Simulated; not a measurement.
# CsHgN3O6, a composed functional: a self-consistent calculation at fixed positions

Program: an electronic-structure code (development build), plane waves with its own PAW datasets. The cell is a slab in vacuum. It was generated, and needn't be a real material.

## Input

Lengths are in Å, energies in eV and positions fractional. Keys for the starting density, mixing and convergence are left out.

```yaml
crystal:
  lattice:
    - [7.617525, 0.0, 0.0]
    - [-0.006089, -5.400995, 0.0]
    - [0.0, 0.0, 19.92702663]
  atoms:
    - { symbol: Cs, position: [0.951348, 0.013117, 0.42798907] }
    - { symbol: Hg, position: [0.42927, 0.492653, 0.42738089] }
    - { symbol: "N", position: [0.664648, 0.507218, 0.52416899] }
    - { symbol: "N", position: [0.199969, 0.48318, 0.5186321] }
    - { symbol: "N", position: [0.445045, 0.9805, 0.42655636] }
    - { symbol: O, position: [0.800858, 0.469426, 0.46671301] }
    - { symbol: O, position: [0.554996, 0.482577, 0.57344364] }
    - { symbol: O, position: [0.187001, 0.220396, 0.51771456] }
    - { symbol: O, position: [0.207591, 0.765956, 0.52484049] }
    - { symbol: O, position: [0.788408, 0.015455, 0.56499582] }
    - { symbol: O, position: [0.561071, 0.00715, 0.47802558] }
kpoints:
  mp_grid: { grid: [3, 4, 1], shift: [0.5, 0.0, 0.0] }
magnetization:
  spin_polarized: false
scf:
  occupations: { method: methfessel_paxton, width: 0.0103 }
  lower_state_search: "off"
hamiltonian:
  pseudopotentials: { kind: paw }
  xc: { exchange: r2scan, correlation: pbe }
efield:
  axis: 3
  dipole_correction: true
basis:
  ecutwfc: 500
```

## Result

- Free energy: -24047.4110 eV per cell, -2186.1283 eV per atom (its zero depends on the PAW datasets)
- Energy extrapolated to zero smearing: -24047.4110 eV per cell
- Valence electrons: 80
- k-points at the start of the run: 7
- Spin: not polarised

Electrons near each atom are the smooth valence density's integral over a sphere (radii in Å: Cs 1.40, Hg 1.40, N 1.02, O 0.95). The spheres may overlap, only waves up to 11 Å⁻¹ are summed, and the values aren't ionic charges.

| Atom | Electrons |
|---|---|
| Cs 1 | 6.71 |
| Hg 2 | 18.45 |
| N 3 | 5.02 |
| N 4 | 4.78 |
| N 5 | 4.76 |
| O 6 | 5.43 |
| O 7 | 5.66 |
| O 8 | 5.52 |
| O 9 | 5.38 |
| O 10 | 5.22 |
| O 11 | 5.62 |

Long-wave Fourier components of the smooth valence density, as the integral over the cell of the density times exp(-iG·r), in electrons:

| h k l | d, Å | Re | Im |
|---|---|---|---|
| 0 0 1 | 19.927 | -74.2 | -8.65 |
| 0 0 2 | 9.963 | 58.3 | 14.4 |
| 1 0 0 | 7.617 | -18.7 | -3.30 |
| 1 0 1 | 7.115 | 13.0 | 8.37 |
| 1 0 -1 | 7.115 | 20.2 | -1.91 |
| 0 0 3 | 6.642 | -37.1 | -15.7 |
| 1 0 2 | 6.051 | -5.23 | -12.3 |
| 1 0 -2 | 6.051 | -17.0 | 6.12 |
| 0 1 0 | 5.401 | -13.0 | -3.24 |
| 0 1 1 | 5.213 | 11.7 | 5.33 |
| 0 1 -1 | 5.213 | 12.4 | 0.75 |
| 1 0 3 | 5.006 | -2.41 | 14.3 |
| 1 0 -3 | 5.006 | 9.50 | -8.48 |
| 0 0 4 | 4.982 | 15.7 | 12.5 |

This state isn't known to be the ground state.
